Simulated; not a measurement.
# Sm2O2, PBE: a self-consistent calculation at fixed positions

Program: an electronic-structure code (development build), plane waves with its own PAW datasets. The cell matches entry 9008717 of the Crystallography Open Database, at 1.005 times its volume per atom.

## Input

Lengths are in Å, energies in eV and positions fractional. Keys for the starting density, mixing and convergence are left out.

```yaml
crystal:
  lattice:
    - [0.0, 2.49866513, 2.49866513]
    - [4.99733025, 0.0, 4.99733025]
    - [2.49866513, 2.49866513, 0.0]
  atoms:
    - { symbol: Sm, position: [0.0, 0.0, 0.0] }
    - { symbol: Sm, position: [0.0, 0.5, 0.0] }
    - { symbol: O, position: [0.5, 0.25, 0.5] }
    - { symbol: O, position: [0.5, 0.75, 0.5] }
kpoints:
  mp_grid: { grid: [6, 3, 6], shift: [0.0, 0.5, 0.0] }
magnetization:
  spin_polarized: true
scf:
  occupations: { method: fermi_dirac }
hamiltonian:
  pseudopotentials: { kind: paw }
  xc: pbe
basis:
  ecutwfc: 420
```

## Result

- Free energy: -17630.4162 eV per cell, -4407.6040 eV per atom (its zero depends on the PAW datasets)
- Energy extrapolated to zero smearing: -17630.2146 eV per cell
- Valence electrons: 44
- k-points at the start of the run: 56 (the crystal's symmetry wasn't imposed)
- Spin: collinear
- Total spin moment of the cell: about 11.8 μB

Electrons near each atom are the smooth valence density's integral over a sphere (radii in Å: Sm 1.40, O 0.95). The spheres may overlap, only waves up to 11 Å⁻¹ are summed, and the values aren't ionic charges. The spin moments are the program's own, from other spheres that don't overlap.

| Atom | Electrons | Spin moment, μB |
|---|---|---|
| Sm 1 | 13.90 | 5.47 |
| Sm 2 | 13.90 | 5.47 |
| O 3 | 5.65 | -0.08 |
| O 4 | 5.65 | -0.08 |

Long-wave Fourier components of the smooth valence density, as its integral over the cell times exp(-iG·r), in electrons:

| h k l | d, Å | Re | Im |
|---|---|---|---|
| 0 0 1 | 2.885 | 8.12 | 0.00 |
| 1 0 0 | 2.885 | 8.12 | 0.00 |
| 1 2 1 | 2.885 | 8.12 | 0.00 |
| 0 2 0 | 2.885 | 8.12 | 0.00 |
| 1 0 1 | 2.499 | 22.3 | 0.00 |
| 0 2 1 | 2.499 | 22.3 | 0.00 |
| 1 2 0 | 2.499 | 22.3 | 0.00 |
| 1 0 -1 | 1.767 | 13.0 | 0.00 |
| 1 2 2 | 1.767 | 13.0 | 0.00 |
| 2 2 1 | 1.767 | 13.0 | 0.00 |
| 0 2 -1 | 1.767 | 13.0 | 0.00 |
| 1 -2 0 | 1.767 | 13.0 | 0.00 |
| 1 4 1 | 1.767 | 13.0 | 0.00 |
| 2 2 2 | 1.507 | 1.85 | 0.00 |

This state isn't known to be the ground state. An open f shell has many self-consistent states, and a run often ends in a higher one.
